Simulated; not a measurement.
# TeLi2, r2SCAN: a self-consistent calculation at fixed positions

Program: an electronic-structure code (development build), plane waves with its own PAW datasets. The cell matches entry 1010875 of the Crystallography Open Database, at 1.013 times its volume per atom.

## Input

Lengths are in Å, energies in eV and positions fractional. Keys for the starting density, mixing and convergence are left out.

```yaml
crystal:
  lattice:
    - [0.0, 3.26586656, 3.26586656]
    - [3.26586656, 0.0, 3.26586656]
    - [3.26586656, 3.26586656, 0.0]
  atoms:
    - { symbol: Te, position: [0.0, 0.0, 0.0] }
    - { symbol: Li, position: [0.25, 0.25, 0.25] }
    - { symbol: Li, position: [0.75, 0.75, 0.75] }
kpoints:
  mp_grid: { grid: [5, 5, 5], shift: [0.0, 0.0, 0.0] }
magnetization:
  spin_polarized: false
scf:
  occupations: { method: fermi_dirac }
  lower_state_search: "off"
hamiltonian:
  pseudopotentials: { kind: paw }
  xc: r2scan
basis:
  ecutwfc: 500
```

## Result

- Free energy: -7408.6747 eV per cell, -2469.5582 eV per atom (its zero depends on the PAW datasets)
- Energy extrapolated to zero smearing: -7408.6747 eV per cell
- Valence electrons: 22
- k-points at the start of the run: 10
- Spin: not polarised

Electrons near each atom are the smooth valence density's integral over a sphere (radii in Å: Te 1.40, Li 1.40). The spheres may overlap, only waves up to 11 Å⁻¹ are summed, and the values aren't ionic charges.

| Atom | Electrons |
|---|---|
| Te 1 | 14.28 |
| Li 2 | 2.59 |
| Li 3 | 2.59 |

Long-wave Fourier components of the smooth valence density, as its integral over the cell times exp(-iG·r), in electrons:

| h k l | d, Å | Re | Im |
|---|---|---|---|
| 0 1 0 | 3.771 | 11.3 | 0.00 |
| 1 0 0 | 3.771 | 11.3 | 0.00 |
| 1 1 1 | 3.771 | 11.3 | 0.00 |
| 0 0 1 | 3.771 | 11.3 | 0.00 |
| 0 1 1 | 3.266 | 6.34 | 0.00 |
| 1 0 1 | 3.266 | 6.34 | 0.00 |
| 1 1 0 | 3.266 | 6.34 | 0.00 |
| 1 1 2 | 2.309 | 10.3 | 0.00 |
| 1 -1 0 | 2.309 | 10.3 | 0.00 |
| 0 1 -1 | 2.309 | 10.3 | 0.00 |
| 1 0 -1 | 2.309 | 10.3 | 0.00 |
| 1 2 1 | 2.309 | 10.3 | 0.00 |
| 2 1 1 | 2.309 | 10.3 | 0.00 |
| 1 2 2 | 1.969 | 5.76 | 0.00 |

This state isn't known to be the ground state.
